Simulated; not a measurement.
# CaH6Zr, r2SCANh: a self-consistent calculation at fixed positions

Program: an electronic-structure code (development build), plane waves with its own PAW datasets. The cell is a known structure type with other elements put in, then strained and with its atoms displaced. It was generated, and needn't be a real material.

## Input

Lengths are in Å, energies in eV and positions fractional. Keys for the starting density, mixing and convergence are left out.

```yaml
crystal:
  lattice:
    - [2.64385, 1.516953, 4.247658]
    - [-2.72163, 1.578755, 4.273438]
    - [-2.629217, -4.507152, -0.024416]
  atoms:
    - { symbol: Ca, position: [0.010577, 0.490227, 0.495586] }
    - { symbol: H, position: [0.468385, 0.731922, 0.212617] }
    - { symbol: H, position: [0.959322, 0.249796, 0.738539] }
    - { symbol: H, position: [0.93989, 0.244161, 0.214837] }
    - { symbol: H, position: [0.49664, 0.294078, 0.724439] }
    - { symbol: H, position: [0.048006, 0.771926, 0.761013] }
    - { symbol: H, position: [0.044551, 0.775549, 0.280502] }
    - { symbol: Zr, position: [0.966438, 0.02457, 0.990361] }
kpoints:
  mp_grid: { grid: [3, 2, 3], shift: [0, 0, 0] }
magnetization:
  spin_polarized: false
scf:
  occupations: { method: cold, width: 0.0222 }
hamiltonian:
  pseudopotentials: { kind: paw }
  xc: r2scanh
basis:
  ecutwfc: 500
```

## Result

The hybrid ran on the mesh above. Its free energy and density were then corrected to a 5×4×4 mesh, by adding the change that an r2SCAN run showed between the two meshes.

- Free energy: -6110.4690 eV per cell, -763.8086 eV per atom (its zero depends on the PAW datasets)
- Valence electrons: 28
- k-points at the start of the run: 10
- Spin: not polarised

Electrons near each atom are the smooth valence density's integral over a sphere (radii in Å: Ca 1.40, H 0.66, Zr 1.40). The spheres may overlap, only waves up to 11 Å⁻¹ are summed, and the values aren't ionic charges.

| Atom | Electrons |
|---|---|
| Ca 1 | 8.70 |
| H 2 | 0.72 |
| H 3 | 0.78 |
| H 4 | 0.83 |
| H 5 | 0.80 |
| H 6 | 0.74 |
| H 7 | 0.78 |
| Zr 8 | 10.23 |

Long-wave Fourier components of the smooth valence density, as its integral over the cell times exp(-iG·r), in electrons:

| h k l | d, Å | Re | Im |
|---|---|---|---|
| 0 1 0 | 4.405 | 0.64 | -1.63 |
| 1 0 -1 | 4.303 | 0.68 | 1.79 |
| 0 0 1 | 4.252 | 0.79 | 0.33 |
| 1 1 0 | 4.247 | 2.85 | 0.40 |
| 1 0 0 | 3.735 | 15.3 | 0.84 |
| 1 1 -1 | 3.724 | 15.4 | -0.71 |
| 0 1 1 | 3.714 | 15.4 | -0.17 |
| 1 -1 -1 | 2.682 | 8.30 | 0.90 |
| 0 1 -1 | 2.661 | 8.47 | -0.64 |
| 1 2 0 | 2.651 | 8.77 | 0.04 |
| 2 1 -1 | 2.614 | 8.36 | 0.73 |
| 1 0 -2 | 2.609 | 8.24 | -0.61 |
| 1 1 1 | 2.587 | 8.53 | 0.07 |
| 1 -1 0 | 2.288 | -0.88 | 1.99 |

This state isn't known to be the ground state.
